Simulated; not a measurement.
# Ge, PBE: a self-consistent calculation at fixed positions

Program: an electronic-structure code (development build), plane waves with its own PAW datasets. The system is an isolated atom, molecule or cluster in a periodic box.

## Input

Lengths are in Å, energies in eV and positions fractional. Keys for the starting density, mixing and convergence are left out.

```yaml
crystal:
  lattice:
    - [6.423545, 0.0, 0.0]
    - [0.0, 8.684218, 0.0]
    - [0.0, 0.0, 5.824461]
  atoms:
    - { symbol: Ge, position: [0.271205, 0.452682, 0.266925] }
kpoints:
  mp_grid: { grid: [1, 1, 1], shift: [0.0, 0.0, 0.0] }
magnetization:
  spin_polarized: false
scf:
  occupations: { method: fermi_dirac }
  lower_state_search: "off"
hamiltonian:
  pseudopotentials: { kind: paw }
  xc: pbe
basis:
  ecutwfc: 420
```

## Result

- Free energy: -4290.7355 eV per cell, -4290.7355 eV per atom (its zero depends on the PAW datasets)
- Energy extrapolated to zero smearing: -4290.5521 eV per cell
- Valence electrons: 14
- k-points at the start of the run: 1
- Spin: not polarised

Electrons near each atom are the smooth valence density's integral over a sphere (radii in Å: Ge 1.40). The spheres may overlap, only waves up to 11 Å⁻¹ are summed, and the values aren't ionic charges.

| Atom | Electrons |
|---|---|
| Ge 1 | 12.31 |

Long-wave Fourier components of the smooth valence density, as its integral over the cell times exp(-iG·r), in electrons:

| h k l | d, Å | Re | Im |
|---|---|---|---|
| 0 1 0 | 8.684 | -12.5 | -3.84 |
| 1 0 0 | 6.423 | -1.67 | -12.5 |
| 0 0 1 | 5.824 | -1.32 | -12.3 |
| 1 1 0 | 5.164 | -1.95 | 11.8 |
| 1 -1 0 | 5.164 | 4.97 | 10.8 |
| 0 1 1 | 4.837 | -2.23 | 11.5 |
| 0 1 -1 | 4.837 | 4.62 | -10.8 |
| 0 2 0 | 4.342 | 9.24 | 6.25 |
| 1 0 1 | 4.315 | -11.0 | 2.70 |
| 1 0 -1 | 4.315 | 11.4 | -0.31 |
| 1 1 1 | 3.864 | 10.8 | 0.63 |
| 1 1 -1 | 3.864 | -10.5 | -2.90 |
| 1 -1 1 | 3.864 | 9.33 | -5.56 |
| 1 -1 -1 | 3.864 | -10.3 | 3.46 |

This state isn't known to be the ground state.
